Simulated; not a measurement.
# Cr2P2, PBE +U: a self-consistent calculation at fixed positions

Program: an electronic-structure code (development build), plane waves with its own PAW datasets. The cell is a known structure type with other elements put in, at an estimated volume. It was generated, and needn't be a real material.

## Input

Lengths are in Å, energies in eV and positions fractional. Keys for the starting density, mixing and convergence are left out.

```yaml
crystal:
  lattice:
    - [5.0966725, 2.54833625, 2.54833625]
    - [2.54833625, 5.0966725, 2.54833625]
    - [2.54833625, 2.54833625, 5.0966725]
  atoms:
    - { symbol: Cr, position: [0.0, 0.0, 0.0], spin: 3.0 }
    - { symbol: Cr, position: [0.5, 0.5, 0.5], spin: 3.0 }
    - { symbol: P, position: [0.25, 0.25, 0.25] }
    - { symbol: P, position: [0.75, 0.75, 0.75] }
kpoints:
  mp_grid: { grid: [6, 6, 6], shift: [0.0, 0.0, 0.0] }
magnetization:
  spin_polarized: true
scf:
  occupations: { method: fermi_dirac }
hamiltonian:
  pseudopotentials: { kind: paw }
  xc: pbe
  hubbard:
    projectors: all-electron-ortho-atomic
    sites: [{ species: Cr, l: d, u_eff: 3.59 }]
basis:
  ecutwfc: 420
```

## Result

- Free energy: -8263.2432 eV per cell, -2065.8108 eV per atom (its zero depends on the PAW datasets)
- Energy extrapolated to zero smearing: -8263.2139 eV per cell
- Valence electrons: 38
- k-points at the start of the run: 32
- Spin: collinear
- Total spin moment of the cell: about 6.2 μB

Electrons near each atom are the smooth valence density's integral over a sphere (radii in Å: Cr 1.40, P 1.39). The spheres may overlap, only waves up to 11 Å⁻¹ are summed, and the values aren't ionic charges. The spin moments are the program's own, from other spheres that don't overlap.

| Atom | Electrons | Spin moment, μB |
|---|---|---|
| Cr 1 | 13.17 | 3.28 |
| Cr 2 | 13.17 | 3.28 |
| P 3 | 4.61 | -0.40 |
| P 4 | 4.61 | -0.40 |

Long-wave Fourier components of the smooth valence density, as the integral over the cell of the density times exp(-iG·r), in electrons:

| h k l | d, Å | Re | Im |
|---|---|---|---|
| 0 1 1 | 2.943 | 15.1 | 0.00 |
| 1 0 1 | 2.943 | 15.1 | 0.00 |
| 1 1 0 | 2.943 | 15.1 | 0.00 |
| 2 2 2 | 2.943 | 15.1 | 0.00 |
| 1 2 1 | 2.548 | 18.9 | 0.00 |
| 2 1 1 | 2.548 | 18.9 | 0.00 |
| 1 1 2 | 2.548 | 18.9 | 0.00 |
| 0 1 -1 | 1.802 | 11.9 | 0.00 |
| 1 -1 0 | 1.802 | 11.9 | 0.00 |
| 1 0 -1 | 1.802 | 11.9 | 0.00 |
| 2 3 3 | 1.802 | 11.9 | 0.00 |
| 3 2 3 | 1.802 | 11.9 | 0.00 |
| 3 3 2 | 1.802 | 11.9 | 0.00 |
| 0 0 2 | 1.537 | 9.81 | 0.00 |

This state isn't known to be the ground state.
